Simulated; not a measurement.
# Al4Lu2Ge4, PBE: a self-consistent calculation at fixed positions

Program: an electronic-structure code (development build), plane waves with its own PAW datasets. The cell is strained, with displaced atoms. It was generated, and needn't be a real material.

## Input

Lengths are in Å, energies in eV and positions fractional. Keys for the starting density, mixing and convergence are left out.

```yaml
crystal:
  lattice:
    - [6.356819, 3.60916, -0.047856]
    - [-2.047632, 3.485651, -0.082399]
    - [0.027464, -0.135439, 6.818011]
  atoms:
    - { symbol: Al, position: [0.16869, 0.509927, 0.63486] }
    - { symbol: Al, position: [0.669263, 0.002, 0.641198] }
    - { symbol: Al, position: [0.336529, 0.001248, 0.34907] }
    - { symbol: Al, position: [0.837869, 0.499555, 0.370318] }
    - { symbol: Lu, position: [0.009268, 0.003536, 0.999679] }
    - { symbol: Lu, position: [0.497524, 0.504806, 0.999087] }
    - { symbol: Ge, position: [0.160886, 0.491564, 0.240472] }
    - { symbol: Ge, position: [0.667156, 0.023642, 0.246345] }
    - { symbol: Ge, position: [0.340494, 0.014955, 0.743824] }
    - { symbol: Ge, position: [0.830882, 0.489361, 0.733664] }
kpoints:
  mp_grid: { grid: [3, 5, 3], shift: [0.5, 0.0, 0.0] }
magnetization:
  spin_polarized: false
scf:
  occupations: { method: fermi_dirac }
  lower_state_search: "off"
hamiltonian:
  pseudopotentials: { kind: paw }
  xc: pbe
basis:
  ecutwfc: 420
```

## Result

- Free energy: -48797.6870 eV per cell, -4879.7687 eV per atom (its zero depends on the PAW datasets)
- Energy extrapolated to zero smearing: -48797.6290 eV per cell
- Valence electrons: 118
- k-points at the start of the run: 23
- Spin: not polarised

Electrons near each atom are the smooth valence density's integral over a sphere (radii in Å: Al 1.40, Lu 1.40, Ge 1.40). The spheres may overlap, only waves up to 11 Å⁻¹ are summed, and the values aren't ionic charges.

| Atom | Electrons |
|---|---|
| Al 1 | 2.17 |
| Al 2 | 2.24 |
| Al 3 | 2.17 |
| Al 4 | 2.23 |
| Lu 5 | 22.83 |
| Lu 6 | 22.82 |
| Ge 7 | 13.27 |
| Ge 8 | 13.23 |
| Ge 9 | 13.25 |
| Ge 10 | 13.31 |

Long-wave Fourier components of the smooth valence density, as its integral over the cell times exp(-iG·r), in electrons:

| h k l | d, Å | Re | Im |
|---|---|---|---|
| 1 0 0 | 7.309 | -0.25 | -1.04 |
| 0 0 1 | 6.814 | 39.3 | 0.09 |
| 1 0 -1 | 5.018 | -0.04 | -1.67 |
| 1 0 1 | 4.951 | -0.48 | -3.82 |
| 0 1 0 | 4.040 | -0.12 | -3.88 |
| 2 0 0 | 3.654 | 15.6 | -1.61 |
| 1 -1 0 | 3.558 | 13.2 | -0.57 |
| 0 1 -1 | 3.537 | 0.89 | 0.20 |
| 1 1 0 | 3.513 | 14.6 | -1.11 |
| 0 1 1 | 3.416 | -0.07 | 0.16 |
| 0 0 2 | 3.407 | -5.27 | -4.43 |
| 2 0 -1 | 3.239 | 70.7 | -3.57 |
| 2 0 1 | 3.203 | 2.76 | -3.49 |
| 1 -1 1 | 3.192 | 69.0 | 3.30 |

This state isn't known to be the ground state.
